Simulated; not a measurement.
# In2Ir4Ce2, PBE: a self-consistent calculation at fixed positions

Program: an electronic-structure code (development build), plane waves with its own PAW datasets. The cell is a known structure type with other elements put in, then strained and with its atoms displaced. It was generated, and needn't be a real material.

## Input

Lengths are in Å, energies in eV and positions fractional. Keys for the starting density, mixing and convergence are left out.

```yaml
crystal:
  lattice:
    - [4.35345, 0.107372, -0.071133]
    - [1.941194, -9.553547, 0.057858]
    - [0.071594, 0.042866, -4.215498]
  atoms:
    - { symbol: In, position: [0.327758, 0.357811, 0.757832] }
    - { symbol: In, position: [0.665459, 0.645924, 0.255079] }
    - { symbol: Ir, position: [0.770126, 0.485827, 0.746045] }
    - { symbol: Ir, position: [0.234535, 0.508178, 0.251785] }
    - { symbol: Ce, position: [0.086868, 0.797247, 0.751978] }
    - { symbol: Ce, position: [0.895859, 0.197173, 0.269282] }
    - { symbol: Ir, position: [0.45746, 0.085191, 0.763848] }
    - { symbol: Ir, position: [0.531177, 0.905884, 0.263851] }
kpoints:
  mp_grid: { grid: [4, 2, 4], shift: [0.0, 0.5, 0.5] }
magnetization:
  spin_polarized: false
scf:
  occupations: { method: fermi_dirac }
  lower_state_search: "off"
hamiltonian:
  pseudopotentials: { kind: paw }
  xc: pbe
basis:
  ecutwfc: 420
```

## Result

- Free energy: -72089.2253 eV per cell, -9011.1532 eV per atom (its zero depends on the PAW datasets)
- Energy extrapolated to zero smearing: -72088.9852 eV per cell
- Valence electrons: 118
- k-points at the start of the run: 16
- Spin: not polarised

Electrons near each atom are the smooth valence density's integral over a sphere (radii in Å: In 1.40, Ir 1.40, Ce 1.40). The spheres may overlap, only waves up to 11 Å⁻¹ are summed, and the values aren't ionic charges.

| Atom | Electrons |
|---|---|
| In 1 | 12.10 |
| In 2 | 12.07 |
| Ir 3 | 16.07 |
| Ir 4 | 16.08 |
| Ce 5 | 9.22 |
| Ce 6 | 9.21 |
| Ir 7 | 15.86 |
| Ir 8 | 15.91 |

Long-wave Fourier components of the smooth valence density, as its integral over the cell times exp(-iG·r), in electrons:

| h k l | d, Å | Re | Im |
|---|---|---|---|
| 0 1 0 | 9.597 | -13.3 | 0.45 |
| 0 2 0 | 4.799 | 21.1 | 1.35 |
| 1 0 0 | 4.285 | -20.0 | -0.50 |
| 0 0 1 | 4.213 | -1.07 | 0.04 |
| 1 1 0 | 4.197 | -21.6 | -0.82 |
| 0 1 -1 | 3.885 | -16.8 | -0.93 |
| 0 1 1 | 3.832 | 17.0 | -0.84 |
| 1 -1 0 | 3.680 | -6.77 | 0.47 |
| 1 2 0 | 3.517 | -2.16 | -1.71 |
| 0 3 0 | 3.199 | -17.0 | -2.35 |
| 0 2 -1 | 3.196 | 5.44 | -1.75 |
| 0 2 1 | 3.137 | -5.03 | 0.41 |
| 1 0 1 | 3.061 | 2.65 | -0.40 |
| 1 1 1 | 3.015 | -6.53 | 0.79 |

This state isn't known to be the ground state.
